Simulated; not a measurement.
# MnSnCu2S4, a composed functional: a self-consistent calculation at fixed positions

Program: an electronic-structure code (development build), plane waves with its own PAW datasets. The cell is a known structure type with other elements put in, then strained and with its atoms displaced. It was generated, and needn't be a real material.

## Input

Lengths are in Å, energies in eV and positions fractional. Keys for the starting density, mixing and convergence are left out.

```yaml
crystal:
  lattice:
    - [-0.007376, 5.488459, 0.003275]
    - [5.511608, -0.007376, -0.003737]
    - [2.755786, 2.737325, -5.399336]
  atoms:
    - { symbol: Mn, position: [0.015217, 0.046227, 0.96898] }
    - { symbol: Sn, position: [0.495233, 0.530599, 0.973366] }
    - { symbol: Cu, position: [0.216752, 0.739379, 0.504986] }
    - { symbol: Cu, position: [0.765846, 0.220803, 0.502183] }
    - { symbol: S, position: [0.432014, 0.412601, 0.723865] }
    - { symbol: S, position: [0.604433, 0.142069, 0.272279] }
    - { symbol: S, position: [0.878579, 0.907156, 0.721235] }
    - { symbol: S, position: [0.127638, 0.621535, 0.250871] }
kpoints:
  mp_grid: { grid: [4, 4, 4], shift: [0.0, 0.0, 0.0] }
magnetization:
  spin_polarized: false
scf:
  occupations: { method: tetrahedron }
  lower_state_search: "off"
hamiltonian:
  pseudopotentials: { kind: paw }
  xc:
    exchange: { pbe: { weight: 1.0, kappa: 1.203, mu: 0.2652 } }
    correlation: pbe
basis:
  ecutwfc: 420
```

## Result

- Free energy: -26940.9482 eV per cell, -3367.6185 eV per atom (its zero depends on the PAW datasets)
- Valence electrons: 91
- k-points at the start of the run: 36
- Spin: not polarised

Electrons near each atom are the smooth valence density's integral over a sphere (radii in Å: Mn 1.40, Sn 1.40, Cu 1.40, S 1.32). The spheres may overlap, only waves up to 11 Å⁻¹ are summed, and the values aren't ionic charges.

| Atom | Electrons |
|---|---|
| Mn 1 | 14.09 |
| Sn 2 | 12.62 |
| Cu 3 | 18.59 |
| Cu 4 | 18.99 |
| S 5 | 5.61 |
| S 6 | 5.39 |
| S 7 | 5.67 |
| S 8 | 5.47 |

Long-wave Fourier components of the smooth valence density, as its integral over the cell times exp(-iG·r), in electrons:

| h k l | d, Å | Re | Im |
|---|---|---|---|
| 0 0 1 | 5.399 | -12.8 | 5.05 |
| 0 1 1 | 4.912 | -1.36 | -0.44 |
| 0 1 0 | 4.906 | 3.01 | -1.57 |
| 1 0 0 | 4.895 | 5.75 | -0.49 |
| 1 0 1 | 4.890 | -4.04 | -2.04 |
| 1 -1 0 | 3.894 | -10.2 | 6.13 |
| 1 1 1 | 3.884 | -9.97 | -5.90 |
| 1 -1 -1 | 3.161 | 48.3 | -12.2 |
| 1 -1 1 | 3.156 | 45.4 | 15.8 |
| 1 1 2 | 3.153 | 47.2 | -5.81 |
| 1 1 0 | 3.153 | 49.5 | 10.9 |
| 0 1 2 | 3.015 | 5.64 | 0.54 |
| 0 1 -1 | 3.012 | 0.20 | -2.18 |
| 1 0 -1 | 3.011 | -1.42 | -2.30 |

This state isn't known to be the ground state.
